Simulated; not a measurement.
# Y2Sb2Ni2, PBE: a self-consistent calculation at fixed positions

Program: an electronic-structure code (development build), plane waves with its own PAW datasets. The cell is strained, with displaced atoms. It was generated, and needn't be a real material.

## Input

Lengths are in Å, energies in eV and positions fractional. Keys for the starting density, mixing and convergence are left out.

```yaml
crystal:
  lattice:
    - [-3.156573, 0.000754, 3.157041]
    - [3.155484, 0.000978, 3.155951]
    - [0.000224, 6.312213, 0.001732]
  atoms:
    - { symbol: "Y", position: [0.058734, 0.960315, 0.509021] }
    - { symbol: "Y", position: [0.469342, 0.527846, 0.015731] }
    - { symbol: Sb, position: [0.966666, 0.038576, 0.995732] }
    - { symbol: Sb, position: [0.470543, 0.478873, 0.536749] }
    - { symbol: Ni, position: [0.989178, 0.50729, 0.285048] }
    - { symbol: Ni, position: [0.524372, 0.026144, 0.782517] }
kpoints:
  mp_grid: { grid: [4, 4, 3], shift: [0.0, 0.0, 0.0] }
magnetization:
  spin_polarized: false
scf:
  occupations: { method: fermi_dirac }
  lower_state_search: "off"
hamiltonian:
  pseudopotentials: { kind: paw }
  xc: pbe
basis:
  ecutwfc: 420
```

## Result

- Free energy: -32350.0764 eV per cell, -5391.6794 eV per atom (its zero depends on the PAW datasets)
- Energy extrapolated to zero smearing: -32350.0643 eV per cell
- Valence electrons: 88
- k-points at the start of the run: 26
- Spin: not polarised

Electrons near each atom are the smooth valence density's integral over a sphere (radii in Å: Y 1.40, Sb 1.40, Ni 1.38). The spheres may overlap, only waves up to 11 Å⁻¹ are summed, and the values aren't ionic charges.

| Atom | Electrons |
|---|---|
| Y 1 | 9.09 |
| Y 2 | 9.04 |
| Sb 3 | 13.30 |
| Sb 4 | 13.34 |
| Ni 5 | 17.76 |
| Ni 6 | 17.96 |

Long-wave Fourier components of the smooth valence density, as the integral over the cell of the density times exp(-iG·r), in electrons:

| h k l | d, Å | Re | Im |
|---|---|---|---|
| 0 0 1 | 6.312 | 0.05 | 3.01 |
| 1 0 0 | 4.464 | -0.26 | -0.42 |
| 0 1 0 | 4.463 | -0.56 | -2.97 |
| 1 0 1 | 3.646 | 0.56 | -24.6 |
| 0 1 1 | 3.645 | 17.1 | 25.5 |
| 1 0 -1 | 3.644 | 2.24 | 35.3 |
| 0 1 -1 | 3.643 | 10.2 | -30.0 |
| 1 1 0 | 3.156 | 1.90 | 6.12 |
| 0 0 2 | 3.156 | 3.09 | 6.18 |
| 1 -1 0 | 3.156 | -0.58 | 1.56 |
| 1 1 1 | 2.824 | -3.86 | 1.19 |
| 1 -1 -1 | 2.823 | 1.32 | 6.33 |
| 1 -1 1 | 2.823 | -1.04 | 9.86 |
| 1 1 -1 | 2.823 | 5.80 | -3.73 |

This state isn't known to be the ground state. Spin polarisation was switched off, and a magnetic state may lie much lower.
